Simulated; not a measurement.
# Sn6Ti10, PBE: a self-consistent calculation at fixed positions

Program: an electronic-structure code (development build), plane waves with its own PAW datasets. The cell matches entry 1541129 of the Crystallography Open Database, at 1.016 times its volume per atom.

## Input

Lengths are in Å, energies in eV and positions fractional. Keys for the starting density, mixing and convergence are left out.

```yaml
crystal:
  lattice:
    - [8.09238596, 0.0, 0.0]
    - [-4.04619298, 7.00821335, 0.0]
    - [0.0, 0.0, 5.48339831]
  atoms:
    - { symbol: Sn, position: [0.6, 0.0, 0.25] }
    - { symbol: Sn, position: [0.6, 0.6, 0.75] }
    - { symbol: Sn, position: [0.0, 0.6, 0.25] }
    - { symbol: Sn, position: [0.4, 0.0, 0.75] }
    - { symbol: Sn, position: [0.4, 0.4, 0.25] }
    - { symbol: Sn, position: [0.0, 0.4, 0.75] }
    - { symbol: Ti, position: [0.3333, 0.6667, 0.0] }
    - { symbol: Ti, position: [0.6666, 0.3333, 0.5] }
    - { symbol: Ti, position: [0.6667, 0.3333, 0.0] }
    - { symbol: Ti, position: [0.3334, 0.6667, 0.5] }
    - { symbol: Ti, position: [0.23, 0.0, 0.25] }
    - { symbol: Ti, position: [0.23, 0.23, 0.75] }
    - { symbol: Ti, position: [0.0, 0.23, 0.25] }
    - { symbol: Ti, position: [0.77, 0.0, 0.75] }
    - { symbol: Ti, position: [0.77, 0.77, 0.25] }
    - { symbol: Ti, position: [0.0, 0.77, 0.75] }
kpoints:
  mp_grid: { grid: [3, 3, 4], shift: [0.0, 0.0, 0.0] }
magnetization:
  spin_polarized: false
scf:
  occupations: { method: fermi_dirac, width: 0.0737 }
hamiltonian:
  pseudopotentials: { kind: paw }
  xc: pbe
basis:
  ecutwfc: 420
```

## Result

- Free energy: -61147.5091 eV per cell, -3821.7193 eV per atom (its zero depends on the PAW datasets)
- Energy extrapolated to zero smearing: -61147.3667 eV per cell
- Valence electrons: 204
- k-points at the start of the run: 14
- Spin: not polarised

Electrons near each atom are the smooth valence density's integral over a sphere (radii in Å: Sn 1.40, Ti 1.40). The spheres may overlap, only waves up to 11 Å⁻¹ are summed, and the values aren't ionic charges.

| Atom | Electrons |
|---|---|
| Sn 1 | 12.56 |
| Sn 2 | 12.56 |
| Sn 3 | 12.56 |
| Sn 4 | 12.56 |
| Sn 5 | 12.56 |
| Sn 6 | 12.56 |
| Ti 7 | 10.99 |
| Ti 8 | 10.99 |
| Ti 9 | 10.99 |
| Ti 10 | 10.99 |
| Ti 11 | 10.67 |
| Ti 12 | 10.67 |
| Ti 13 | 10.67 |
| Ti 14 | 10.67 |
| Ti 15 | 10.67 |
| Ti 16 | 10.67 |

Long-wave Fourier components of the smooth valence density, as its integral over the cell times exp(-iG·r), in electrons:

| h k l | d, Å | Re | Im |
|---|---|---|---|
| 0 1 0 | 7.008 | -10.0 | 0.00 |
| 1 0 0 | 7.008 | -10.0 | 0.00 |
| 1 -1 0 | 7.008 | -10.0 | 0.00 |
| 1 1 0 | 4.046 | -3.48 | 0.00 |
| 1 -2 0 | 4.046 | -3.48 | 0.00 |
| 2 -1 0 | 4.046 | -3.48 | 0.00 |
| 0 2 0 | 3.504 | -1.92 | 0.00 |
| 2 0 0 | 3.504 | -1.90 | 0.00 |
| 2 -2 0 | 3.504 | -1.90 | 0.00 |
| 1 1 1 | 3.256 | 10.5 | 0.00 |
| 1 1 -1 | 3.256 | -10.5 | 0.00 |
| 1 -2 1 | 3.256 | 10.5 | 0.00 |
| 1 -2 -1 | 3.256 | -10.5 | 0.00 |
| 2 -1 1 | 3.256 | -10.5 | 0.00 |

This state isn't known to be the ground state.
